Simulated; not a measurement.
# Sr4Sn2S8, r2SCAN: a self-consistent calculation at fixed positions

Program: an electronic-structure code (development build), plane waves with its own PAW datasets. The cell is a slab in vacuum. It was generated, and needn't be a real material.

## Input

Lengths are in Å, energies in eV and positions fractional. Keys for the starting density, mixing and convergence are left out.

```yaml
crystal:
  lattice:
    - [9.841456, 0.0, 0.0]
    - [-0.060437, 6.314341, 0.0]
    - [0.0, 0.0, 15.025995]
  atoms:
    - { symbol: Sr, position: [0.990492, 0.073552, 0.10814] }
    - { symbol: Sr, position: [0.494388, 0.093939, 0.107556] }
    - { symbol: Sr, position: [0.760937, 0.197171, 0.370365] }
    - { symbol: Sr, position: [0.229714, 0.660039, 0.214092] }
    - { symbol: Sn, position: [0.752896, 0.744131, 0.212554] }
    - { symbol: Sn, position: [0.242922, 0.112633, 0.382145] }
    - { symbol: S, position: [0.941489, 0.852485, 0.286979] }
    - { symbol: S, position: [0.068934, 0.580098, 0.062382] }
    - { symbol: S, position: [0.539331, 0.871462, 0.27491] }
    - { symbol: S, position: [0.425645, 0.575316, 0.062956] }
    - { symbol: S, position: [0.754327, 0.352127, 0.183935] }
    - { symbol: S, position: [0.25203, 0.225172, 0.237445] }
    - { symbol: S, position: [0.759548, 0.910079, 0.057239] }
    - { symbol: S, position: [0.241872, 0.06541, 0.012384] }
kpoints:
  mp_grid: { grid: [2, 3, 1], shift: [0.5, 0.0, 0.0] }
magnetization:
  spin_polarized: false
scf:
  occupations: { method: fermi_dirac, width: 0.0214 }
  lower_state_search: "off"
hamiltonian:
  pseudopotentials: { kind: paw }
  xc: r2scan
basis:
  ecutwfc: 500
```

## Result

- Free energy: -33554.6338 eV per cell, -2396.7596 eV per atom (its zero depends on the PAW datasets)
- Energy extrapolated to zero smearing: -33554.6089 eV per cell
- Valence electrons: 116
- k-points at the start of the run: 3
- Spin: not polarised

Electrons near each atom are the smooth valence density's integral over a sphere (radii in Å: Sr 1.40, Sn 1.40, S 1.32). The spheres may overlap, only waves up to 11 Å⁻¹ are summed, and the values aren't ionic charges.

| Atom | Electrons |
|---|---|
| Sr 1 | 8.08 |
| Sr 2 | 8.00 |
| Sr 3 | 7.92 |
| Sr 4 | 8.03 |
| Sn 5 | 12.34 |
| Sn 6 | 12.18 |
| S 7 | 5.42 |
| S 8 | 5.03 |
| S 9 | 5.29 |
| S 10 | 5.00 |
| S 11 | 5.25 |
| S 12 | 5.38 |
| S 13 | 5.30 |
| S 14 | 5.05 |

Long-wave Fourier components of the smooth valence density, as the integral over the cell of the density times exp(-iG·r), in electrons:

| h k l | d, Å | Re | Im |
|---|---|---|---|
| 0 0 1 | 15.026 | 26.9 | -80.1 |
| 1 0 0 | 9.841 | 3.14 | -1.69 |
| 1 0 1 | 8.232 | 4.18 | -0.71 |
| 1 0 -1 | 8.232 | -4.51 | 3.35 |
| 0 0 2 | 7.513 | -16.6 | -17.7 |
| 0 1 0 | 6.314 | 24.9 | -0.04 |
| 1 0 2 | 5.972 | 7.44 | -10.2 |
| 1 0 -2 | 5.972 | -7.60 | -11.7 |
| 0 1 1 | 5.821 | 2.75 | -4.62 |
| 0 1 -1 | 5.821 | -5.06 | 24.4 |
| 1 -1 0 | 5.338 | 11.8 | -2.34 |
| 1 1 0 | 5.292 | -11.0 | 0.28 |
| 1 -1 1 | 5.030 | 0.63 | -2.73 |
| 1 -1 -1 | 5.030 | 1.97 | 13.5 |

This state isn't known to be the ground state.
